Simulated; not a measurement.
# Ca, PBE: a self-consistent calculation at fixed positions

Program: an electronic-structure code (development build), plane waves with its own PAW datasets. The system is an isolated atom, molecule or cluster in a periodic box.

## Input

Lengths are in Å, energies in eV and positions fractional. Keys for the starting density, mixing and convergence are left out.

```yaml
crystal:
  lattice:
    - [9.280728, 0.0, 0.0]
    - [0.0, 9.717603, 0.0]
    - [0.0, 0.0, 9.073176]
  atoms:
    - { symbol: Ca, position: [0.726554, 0.820355, 0.52689] }
kpoints:
  mp_grid: { grid: [1, 1, 1], shift: [0.0, 0.0, 0.0] }
magnetization:
  spin_polarized: false
scf:
  occupations: { method: fermi_dirac }
  lower_state_search: "off"
hamiltonian:
  pseudopotentials: { kind: paw }
  xc: pbe
basis:
  ecutwfc: 420
```

## Result

- Free energy: -1815.0262 eV per cell, -1815.0262 eV per atom (its zero depends on the PAW datasets)
- Energy extrapolated to zero smearing: -1815.0257 eV per cell
- Valence electrons: 10
- k-points at the start of the run: 1
- Spin: not polarised

Electrons near each atom are the smooth valence density's integral over a sphere (radii in Å: Ca 1.40). The spheres may overlap, only waves up to 11 Å⁻¹ are summed, and the values aren't ionic charges.

| Atom | Electrons |
|---|---|
| Ca 1 | 8.19 |

Long-wave Fourier components of the smooth valence density, as its integral over the cell times exp(-iG·r), in electrons:

| h k l | d, Å | Re | Im |
|---|---|---|---|
| 0 1 0 | 9.718 | 3.89 | 8.22 |
| 1 0 0 | 9.281 | -1.32 | 8.92 |
| 0 0 1 | 9.073 | -8.85 | 1.51 |
| 1 1 0 | 6.712 | -7.98 | 2.42 |
| 1 -1 0 | 6.712 | 6.93 | 4.63 |
| 0 1 1 | 6.632 | -4.77 | -6.80 |
| 0 1 -1 | 6.632 | -2.24 | -8.00 |
| 1 0 1 | 6.488 | -0.18 | -8.25 |
| 1 0 -1 | 6.488 | 2.57 | -7.84 |
| 1 1 1 | 5.396 | 6.90 | -3.45 |
| 1 1 -1 | 5.396 | 7.66 | -0.97 |
| 1 -1 1 | 5.396 | -7.04 | -3.15 |
| 1 -1 -1 | 5.396 | -5.60 | -5.31 |
| 0 2 0 | 4.859 | -4.69 | 5.72 |

This state isn't known to be the ground state.
